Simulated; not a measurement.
# OH2, r2SCAN: a self-consistent calculation at fixed positions

Program: an electronic-structure code (development build), plane waves with its own PAW datasets. The system is an isolated atom, molecule or cluster in a periodic box.

## Input

Lengths are in Å, energies in eV and positions fractional. Keys for the starting density, mixing and convergence are left out.

```yaml
crystal:
  lattice:
    - [9.589555, 0.0, 0.0]
    - [0.0, 9.284698, 0.0]
    - [0.0, 0.0, 10.189872]
  atoms:
    - { symbol: O, position: [0.543578791, 0.52859249, 0.478227076] }
    - { symbol: H, position: [0.53023866, 0.47140751, 0.570467962] }
    - { symbol: H, position: [0.456421209, 0.512119141, 0.429532038] }
kpoints:
  mp_grid: { grid: [1, 1, 1], shift: [0.0, 0.0, 0.0] }
magnetization:
  spin_polarized: false
scf:
  occupations: { method: fermi_dirac }
  lower_state_search: "off"
hamiltonian:
  pseudopotentials: { kind: paw }
  xc: r2scan
basis:
  ecutwfc: 500
```

## Result

- Free energy: -600.0372 eV per cell, -200.0124 eV per atom (its zero depends on the PAW datasets)
- Energy extrapolated to zero smearing: -600.0372 eV per cell
- Valence electrons: 8
- k-points at the start of the run: 1
- Spin: not polarised

Electrons near each atom are the smooth valence density's integral over a sphere (radii in Å: O 0.95, H 0.66). The spheres may overlap, only waves up to 11 Å⁻¹ are summed, and the values aren't ionic charges.

| Atom | Electrons |
|---|---|
| O 1 | 5.85 |
| H 2 | 0.79 |
| H 3 | 1.01 |

Long-wave Fourier components of the smooth valence density, as its integral over the cell times exp(-iG·r), in electrons:

| h k l | d, Å | Re | Im |
|---|---|---|---|
| 0 0 1 | 10.190 | -7.56 | -0.87 |
| 1 0 0 | 9.590 | -7.42 | 1.67 |
| 0 1 0 | 9.285 | -7.54 | 1.06 |
| 1 0 1 | 6.983 | 7.15 | -0.80 |
| 1 0 -1 | 6.983 | 6.88 | -2.39 |
| 0 1 1 | 6.863 | 7.31 | -0.20 |
| 0 1 -1 | 6.863 | 6.94 | -1.85 |
| 1 1 0 | 6.670 | 6.75 | -2.55 |
| 1 -1 0 | 6.670 | 7.25 | -0.58 |
| 1 1 1 | 5.581 | -6.68 | 1.74 |
| 1 1 -1 | 5.581 | -6.08 | 3.17 |
| 1 -1 1 | 5.581 | -6.81 | -0.24 |
| 1 -1 -1 | 5.581 | -6.91 | 1.35 |
| 0 0 2 | 5.095 | 6.39 | 1.56 |

This state isn't known to be the ground state.
